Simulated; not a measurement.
# CsAg2Sn2, r2SCAN: a self-consistent calculation at fixed positions

Program: an electronic-structure code (development build), plane waves with its own PAW datasets. The cell is a known structure type with other elements put in, then strained and with its atoms displaced. It was generated, and needn't be a real material.

## Input

Lengths are in Å, energies in eV and positions fractional. Keys for the starting density, mixing and convergence are left out.

```yaml
crystal:
  lattice:
    - [-0.000986, 4.970113, -0.012517]
    - [5.000955, -0.000986, -0.001725]
    - [2.50202, 2.499332, -5.879756]
  atoms:
    - { symbol: Cs, position: [0.001612, 0.00691, 0.994909] }
    - { symbol: Ag, position: [0.745047, 0.257798, 0.497082] }
    - { symbol: Ag, position: [0.259401, 0.760408, 0.476988] }
    - { symbol: Sn, position: [0.367022, 0.369625, 0.245449] }
    - { symbol: Sn, position: [0.630802, 0.619352, 0.754099] }
kpoints:
  mp_grid: { grid: [4, 4, 3], shift: [0.5, 0.5, 0.0] }
magnetization:
  spin_polarized: false
scf:
  occupations: { method: fermi_dirac, width: 0.0997 }
  lower_state_search: "off"
hamiltonian:
  pseudopotentials: { kind: paw }
  xc: r2scan
basis:
  ecutwfc: 500
```

## Result

- Free energy: -32971.1262 eV per cell, -6594.2252 eV per atom (its zero depends on the PAW datasets)
- Energy extrapolated to zero smearing: -32971.0810 eV per cell
- Valence electrons: 75
- k-points at the start of the run: 24
- Spin: not polarised

Electrons near each atom are the smooth valence density's integral over a sphere (radii in Å: Cs 1.40, Ag 1.40, Sn 1.40). The spheres may overlap, only waves up to 11 Å⁻¹ are summed, and the values aren't ionic charges.

| Atom | Electrons |
|---|---|
| Cs 1 | 6.72 |
| Ag 2 | 18.01 |
| Ag 3 | 18.01 |
| Sn 4 | 12.24 |
| Sn 5 | 12.20 |

Long-wave Fourier components of the smooth valence density, as its integral over the cell times exp(-iG·r), in electrons:

| h k l | d, Å | Re | Im |
|---|---|---|---|
| 0 0 1 | 5.873 | -26.5 | -2.55 |
| 0 1 1 | 4.602 | -8.51 | -0.58 |
| 0 1 0 | 4.600 | -9.60 | -0.78 |
| 1 0 1 | 4.585 | -11.5 | -0.05 |
| 1 0 0 | 4.569 | -10.6 | -0.14 |
| 1 -1 0 | 3.526 | -5.61 | -1.60 |
| 1 1 1 | 3.525 | -5.67 | 0.42 |
| 0 1 2 | 3.084 | 11.2 | 0.17 |
| 1 0 2 | 3.083 | 15.8 | 0.59 |
| 0 1 -1 | 3.082 | 12.7 | 0.39 |
| 1 0 -1 | 3.068 | 17.8 | -0.34 |
| 1 1 2 | 3.027 | 29.9 | 2.43 |
| 1 -1 1 | 3.027 | 29.4 | 3.34 |
| 1 -1 -1 | 3.019 | 28.0 | -0.95 |

This state isn't known to be the ground state.
